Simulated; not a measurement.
# Ca2Mn2Ge2, HSE06: a self-consistent calculation at fixed positions

Program: an electronic-structure code (development build), plane waves with its own PAW datasets. The cell is a crystal's, with a point defect. It was generated, and needn't be a real material.

## Input

Lengths are in Å, energies in eV and positions fractional. Keys for the starting density, mixing and convergence are left out.

```yaml
crystal:
  lattice:
    - [4.249698, 0.056671, -0.01214]
    - [0.056671, 4.153562, -0.007734]
    - [-0.020865, -0.013292, 7.170521]
  atoms:
    - { symbol: Ca, position: [0.946193, 0.02177, 0.986857] }
    - { symbol: Mn, position: [0.512705, 0.549857, 0.01829], spin: 4.5 }
    - { symbol: Ca, position: [0.490319, 0.967387, 0.67135] }
    - { symbol: Mn, position: [0.977326, 0.549343, 0.346478], spin: 4.5 }
    - { symbol: Ge, position: [0.446099, 0.004752, 0.21849] }
    - { symbol: Ge, position: [0.026108, 0.474097, 0.768284] }
kpoints:
  mp_grid: { grid: [3, 3, 2], shift: [0, 0, 0] }
magnetization:
  spin_polarized: true
scf:
  occupations: { method: cold, width: 0.0142 }
  lower_state_search: full
hamiltonian:
  pseudopotentials: { kind: paw }
  xc: hse06
basis:
  ecutwfc: 420
```

## Result

The hybrid ran on the mesh above. Its free energy and density were then corrected to a 4×4×3 mesh, by adding the change that a PBE run showed between the two meshes.

- Free energy: -20022.6902 eV per cell, -3337.1150 eV per atom (its zero depends on the PAW datasets)
- Valence electrons: 78
- k-points at the start of the run: 10
- Spin: collinear
- Total spin moment of the cell: about -0.1 μB

Electrons near each atom are the smooth valence density's integral over a sphere (radii in Å: Ca 1.40, Mn 1.40, Ge 1.40). The spheres may overlap, only waves up to 11 Å⁻¹ are summed, and the values aren't ionic charges. The spin moments are the program's own, from other spheres that don't overlap.

| Atom | Electrons | Spin moment, μB |
|---|---|---|
| Ca 1 | 8.94 | -0.01 |
| Mn 2 | 14.21 | -3.94 |
| Ca 3 | 8.47 | -0.02 |
| Mn 4 | 13.65 | 4.63 |
| Ge 5 | 13.14 | 0.00 |
| Ge 6 | 13.19 | 0.04 |

Long-wave Fourier components of the smooth valence density, as the integral over the cell of the density times exp(-iG·r), in electrons:

| h k l | d, Å | Re | Im |
|---|---|---|---|
| 0 0 1 | 7.170 | 14.6 | -4.33 |
| 1 0 0 | 4.248 | 0.16 | -1.06 |
| 0 1 0 | 4.152 | -8.86 | 5.69 |
| 1 0 -1 | 3.664 | -9.25 | -6.10 |
| 1 0 1 | 3.646 | -9.47 | 8.93 |
| 0 1 -1 | 3.599 | -3.92 | 4.70 |
| 0 1 1 | 3.588 | 3.30 | -5.15 |
| 0 0 2 | 3.585 | -10.5 | 2.00 |
| 1 1 0 | 3.010 | -19.4 | -5.57 |
| 1 -1 0 | 2.930 | -17.7 | 0.85 |
| 1 1 -1 | 2.782 | 19.9 | -5.91 |
| 1 1 1 | 2.769 | 18.5 | -1.22 |
| 1 0 -2 | 2.748 | -3.54 | -15.4 |
| 1 0 2 | 2.732 | -8.51 | 28.1 |

This state isn't known to be the ground state. The atoms' spin moments are those before the correction to the finer mesh.
